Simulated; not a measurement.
# SeO8Te4, r2SCAN: a self-consistent calculation at fixed positions

Program: an electronic-structure code (development build), plane waves with its own PAW datasets. The system is an isolated atom, molecule or cluster in a periodic box.

## Input

Lengths are in Å, energies in eV and positions fractional. Keys for the starting density, mixing and convergence are left out.

```yaml
crystal:
  lattice:
    - [16.040889, 0.0, 0.0]
    - [0.0, 16.040889, 0.0]
    - [0.0, 0.0, 16.040889]
  atoms:
    - { symbol: Se, position: [0.5, 0.5, 0.5] }
    - { symbol: O, position: [0.42884576, 0.422789438, 0.504223056] }
    - { symbol: O, position: [0.521767663, 0.504335111, 0.396691529] }
    - { symbol: O, position: [0.429362653, 0.580229118, 0.511261484] }
    - { symbol: Te, position: [0.426618332, 0.713175885, 0.508446113] }
    - { symbol: O, position: [0.535689692, 0.715114713, 0.557793308] }
    - { symbol: Te, position: [0.56356899, 0.712972244, 0.682803596] }
    - { symbol: Te, position: [0.43183555, 0.292199008, 0.508446113] }
    - { symbol: O, position: [0.540906911, 0.294137836, 0.557793308] }
    - { symbol: O, position: [0.672572391, 0.715895541, 0.633651913] }
    - { symbol: Te, position: [0.568786209, 0.291995366, 0.682803596] }
    - { symbol: O, position: [0.677789609, 0.294918664, 0.633651913] }
    - { symbol: O, position: [0.566213437, 0.423278801, 0.680574761] }
kpoints:
  mp_grid: { grid: [1, 1, 1], shift: [0.0, 0.0, 0.0] }
magnetization:
  spin_polarized: false
scf:
  occupations: { method: fermi_dirac, width: 0.0792 }
  lower_state_search: "off"
hamiltonian:
  pseudopotentials: { kind: paw }
  xc: r2scan
basis:
  ecutwfc: 500
```

## Result

- Free energy: -37985.6617 eV per cell, -2921.9740 eV per atom (its zero depends on the PAW datasets)
- Energy extrapolated to zero smearing: -37985.5077 eV per cell
- Valence electrons: 128
- k-points at the start of the run: 1
- Spin: not polarised

Electrons near each atom are the smooth valence density's integral over a sphere (radii in Å: Se 1.40, O 0.95, Te 1.40). The spheres may overlap, only waves up to 11 Å⁻¹ are summed, and the values aren't ionic charges.

| Atom | Electrons |
|---|---|
| Se 1 | 16.70 |
| O 2 | 5.79 |
| O 3 | 5.64 |
| O 4 | 5.74 |
| Te 5 | 14.11 |
| O 6 | 5.67 |
| Te 7 | 14.12 |
| Te 8 | 14.12 |
| O 9 | 5.67 |
| O 10 | 5.48 |
| Te 11 | 14.17 |
| O 12 | 5.51 |
| O 13 | 5.39 |

Long-wave Fourier components of the smooth valence density, as its integral over the cell times exp(-iG·r), in electrons:

| h k l | d, Å | Re | Im |
|---|---|---|---|
| 0 0 1 | 16.041 | -97.9 | 45.4 |
| 0 1 0 | 16.041 | -59.0 | -2.15 |
| 1 0 0 | 16.041 | -111 | 11.2 |
| 0 1 1 | 11.343 | 50.4 | -11.5 |
| 0 1 -1 | 11.343 | 45.7 | 12.7 |
| 1 0 1 | 11.343 | 65.1 | -35.0 |
| 1 0 -1 | 11.343 | 107 | 37.7 |
| 1 1 0 | 11.343 | 55.6 | 0.10 |
| 1 -1 0 | 11.343 | 51.2 | -3.36 |
| 1 1 1 | 9.261 | -41.1 | 8.16 |
| 1 1 -1 | 9.261 | -49.3 | -14.1 |
| 1 -1 1 | 9.261 | -34.8 | 6.13 |
| 1 -1 -1 | 9.261 | -50.3 | -9.96 |
| 0 0 2 | 8.020 | 41.0 | -44.1 |

This state isn't known to be the ground state.
